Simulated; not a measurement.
# LiCs2F6Ga, HSE06: a self-consistent calculation at fixed positions

Program: an electronic-structure code (development build), plane waves with its own PAW datasets. The cell is strained, with displaced atoms. It was generated, and needn't be a real material.

## Input

Lengths are in Å, energies in eV and positions fractional. Keys for the starting density, mixing and convergence are left out.

```yaml
crystal:
  lattice:
    - [3.147024, 5.380854, 0.087296]
    - [-3.313669, 5.477067, 0.042152]
    - [0.036743, 0.060828, 5.172899]
  atoms:
    - { symbol: Li, position: [0.990314, 0.005275, 0.490443] }
    - { symbol: Cs, position: [0.327709, 0.321408, 0.250777] }
    - { symbol: Cs, position: [0.676607, 0.676379, 0.754163] }
    - { symbol: F, position: [0.158028, 0.15596, 0.761408] }
    - { symbol: F, position: [0.719359, 0.140647, 0.781897] }
    - { symbol: F, position: [0.122961, 0.729126, 0.788555] }
    - { symbol: F, position: [0.305965, 0.870822, 0.217384] }
    - { symbol: F, position: [0.879805, 0.859249, 0.220209] }
    - { symbol: F, position: [0.841783, 0.275129, 0.265359] }
    - { symbol: Ga, position: [0.999745, 0.983384, 0.990821] }
kpoints:
  mp_grid: { grid: [2, 2, 3], shift: [0, 0, 0] }
magnetization:
  spin_polarized: false
scf:
  occupations: { method: fermi_dirac }
hamiltonian:
  pseudopotentials: { kind: paw }
  xc: hse06
basis:
  ecutwfc: 420
```

## Result

The hybrid ran on the mesh above. Its free energy and density were then corrected to a 4×3×4 mesh, by adding the change that a PBE run showed between the two meshes.

- Free energy: -20199.6121 eV per cell, -2019.9612 eV per atom (its zero depends on the PAW datasets)
- Valence electrons: 76
- k-points at the start of the run: 8
- Spin: not polarised

Electrons near each atom are the smooth valence density's integral over a sphere (radii in Å: Li 1.40, Cs 1.40, F 0.96, Ga 1.40). The spheres may overlap, only waves up to 11 Å⁻¹ are summed, and the values aren't ionic charges.

| Atom | Electrons |
|---|---|
| Li 1 | 3.31 |
| Cs 2 | 6.69 |
| Cs 3 | 6.69 |
| F 4 | 6.71 |
| F 5 | 6.75 |
| F 6 | 6.80 |
| F 7 | 6.72 |
| F 8 | 6.81 |
| F 9 | 6.72 |
| Ga 10 | 13.20 |

Long-wave Fourier components of the smooth valence density, as its integral over the cell times exp(-iG·r), in electrons:

| h k l | d, Å | Re | Im |
|---|---|---|---|
| 0 1 0 | 5.625 | 22.8 | 0.25 |
| 1 0 0 | 5.477 | 21.1 | 0.42 |
| 1 1 0 | 5.426 | 19.0 | 1.70 |
| 0 0 1 | 5.171 | 14.0 | 0.37 |
| 0 1 -1 | 3.808 | 11.4 | 3.90 |
| 1 0 1 | 3.807 | 8.02 | 0.29 |
| 0 1 1 | 3.807 | 9.03 | 3.64 |
| 1 1 1 | 3.789 | 8.92 | 1.56 |
| 1 0 -1 | 3.715 | 9.47 | -2.43 |
| 1 1 -1 | 3.699 | 9.51 | 4.46 |
| 1 -1 0 | 3.229 | 9.28 | -2.47 |
| 1 2 0 | 3.198 | 8.98 | 1.63 |
| 2 1 0 | 3.116 | 8.01 | 8.32 |
| 0 2 0 | 2.813 | -7.62 | 2.32 |

This state isn't known to be the ground state.
